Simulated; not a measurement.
# Cr2N6Ti8, PBE: a self-consistent calculation at fixed positions

Program: an electronic-structure code (development build), plane waves with its own PAW datasets. The cell is a known structure type with other elements put in, at an estimated volume. It was generated, and needn't be a real material.

## Input

Lengths are in Å, energies in eV and positions fractional. Keys for the starting density, mixing and convergence are left out.

```yaml
crystal:
  lattice:
    - [1.502813, 2.602947, 0.0]
    - [-1.502813, 2.602947, 0.0]
    - [0.0, 0.0, 23.51041]
  atoms:
    - { symbol: Cr, position: [0.3333, 0.3334, 0.25] }
    - { symbol: Cr, position: [0.6666, 0.6667, 0.75] }
    - { symbol: "N", position: [0.0, 0.0, 0.0] }
    - { symbol: "N", position: [0.0, 0.0, 0.5] }
    - { symbol: Ti, position: [0.0, 0.0, 0.1547] }
    - { symbol: Ti, position: [0.0, 0.0, 0.6547] }
    - { symbol: Ti, position: [0.0, 0.0, 0.3453] }
    - { symbol: Ti, position: [0.0, 0.0, 0.8453] }
    - { symbol: Ti, position: [0.3333, 0.3334, 0.0542] }
    - { symbol: Ti, position: [0.6666, 0.6667, 0.5542] }
    - { symbol: Ti, position: [0.3333, 0.3334, 0.4458] }
    - { symbol: Ti, position: [0.6667, 0.6667, 0.9458] }
    - { symbol: "N", position: [0.6667, 0.6666, 0.10496] }
    - { symbol: "N", position: [0.3334, 0.3333, 0.60496] }
    - { symbol: "N", position: [0.6667, 0.6666, 0.39504] }
    - { symbol: "N", position: [0.3333, 0.3333, 0.89504] }
kpoints:
  mp_grid: { grid: [7, 7, 1], shift: [0.0, 0.0, 0.0] }
magnetization:
  spin_polarized: false
scf:
  occupations: { method: fermi_dirac }
  lower_state_search: "off"
hamiltonian:
  pseudopotentials: { kind: paw }
  xc: pbe
basis:
  ecutwfc: 420
```

## Result

- Free energy: -29076.1499 eV per cell, -1817.2594 eV per atom (its zero depends on the PAW datasets)
- Energy extrapolated to zero smearing: -29075.9183 eV per cell
- Valence electrons: 154
- k-points at the start of the run: 25
- Spin: not polarised

Electrons near each atom are the smooth valence density's integral over a sphere (radii in Å: Cr 1.40, N 1.02, Ti 1.40). The spheres may overlap, only waves up to 11 Å⁻¹ are summed, and the values aren't ionic charges.

| Atom | Electrons |
|---|---|
| Cr 1 | 13.13 |
| Cr 2 | 13.13 |
| N 3 | 4.99 |
| N 4 | 4.99 |
| Ti 5 | 11.31 |
| Ti 6 | 11.31 |
| Ti 7 | 11.31 |
| Ti 8 | 11.31 |
| Ti 9 | 11.58 |
| Ti 10 | 11.58 |
| Ti 11 | 11.58 |
| Ti 12 | 11.58 |
| N 13 | 5.06 |
| N 14 | 5.06 |
| N 15 | 5.06 |
| N 16 | 5.06 |

Long-wave Fourier components of the smooth valence density, as its integral over the cell times exp(-iG·r), in electrons:

| h k l | d, Å | Re | Im |
|---|---|---|---|
| 0 0 2 | 11.755 | 6.37 | 0.00 |
| 0 0 4 | 5.878 | -3.57 | 0.00 |
| 0 0 6 | 3.918 | -9.10 | 0.00 |
| 0 0 8 | 2.939 | 8.23 | 0.00 |
| 0 1 0 | 2.603 | 4.45 | 0.00 |
| 1 0 0 | 2.603 | 4.46 | 0.00 |
| 1 1 0 | 2.603 | 4.46 | 0.00 |
| 0 1 1 | 2.587 | -15.6 | 0.01 |
| 0 1 -1 | 2.587 | 15.6 | -0.01 |
| 1 0 1 | 2.587 | -15.6 | -0.01 |
| 1 0 -1 | 2.587 | 15.6 | 0.01 |
| 1 1 1 | 2.587 | 15.6 | 0.00 |
| 1 1 -1 | 2.587 | -15.6 | 0.00 |
| 0 1 2 | 2.541 | -6.30 | 0.00 |

This state isn't known to be the ground state.
